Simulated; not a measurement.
# NbH, r2SCAN: a self-consistent calculation at fixed positions

Program: an electronic-structure code (development build), plane waves with its own PAW datasets. The cell is a crystal's, with a point defect. It was generated, and needn't be a real material.

## Input

Lengths are in Å, energies in eV and positions fractional. Keys for the starting density, mixing and convergence are left out.

```yaml
crystal:
  lattice:
    - [0.014982, 2.281613, 2.258415]
    - [2.264266, 0.019908, 2.25349]
    - [2.271998, 2.284419, 0.012176]
  atoms:
    - { symbol: Nb, position: [0.024779, 0.989616, 0.988915] }
    - { symbol: H, position: [0.258861, 0.249136, 0.243982] }
kpoints:
  mp_grid: { grid: [7, 7, 7], shift: [0.0, 0.5, 0.0] }
magnetization:
  spin_polarized: false
scf:
  occupations: { method: methfessel_paxton, width: 0.1754 }
  lower_state_search: "off"
hamiltonian:
  pseudopotentials: { kind: paw }
  xc: r2scan
basis:
  ecutwfc: 500
```

## Result

- Free energy: -4579.7055 eV per cell, -2289.8528 eV per atom (its zero depends on the PAW datasets)
- Energy extrapolated to zero smearing: -4579.7047 eV per cell
- Valence electrons: 14
- k-points at the start of the run: 172
- Spin: not polarised

Electrons near each atom are the smooth valence density's integral over a sphere (radii in Å: Nb 1.40, H 0.66). The spheres may overlap, only waves up to 11 Å⁻¹ are summed, and the values aren't ionic charges.

| Atom | Electrons |
|---|---|
| Nb 1 | 11.23 |
| H 2 | 0.78 |

Long-wave Fourier components of the smooth valence density, as its integral over the cell times exp(-iG·r), in electrons:

| h k l | d, Å | Re | Im |
|---|---|---|---|
| 1 1 1 | 2.629 | 5.69 | 0.43 |
| 0 0 1 | 2.610 | 5.62 | -0.16 |
| 1 0 0 | 2.606 | 5.52 | -1.42 |
| 0 1 0 | 2.599 | 5.56 | -0.18 |
| 1 0 1 | 2.273 | 4.04 | -0.39 |
| 0 1 1 | 2.260 | 3.97 | 0.59 |
| 1 1 0 | 2.250 | 3.96 | -0.38 |
| 1 1 2 | 1.611 | 2.62 | 0.12 |
| 2 1 1 | 1.605 | 2.57 | -0.42 |
| 1 2 1 | 1.597 | 2.58 | 0.09 |
| 1 -1 0 | 1.595 | 2.51 | -0.51 |
| 0 1 -1 | 1.593 | 2.56 | -0.02 |
| 1 0 -1 | 1.592 | 2.51 | -0.53 |
| 2 1 2 | 1.376 | 1.28 | -0.35 |

This state isn't known to be the ground state.
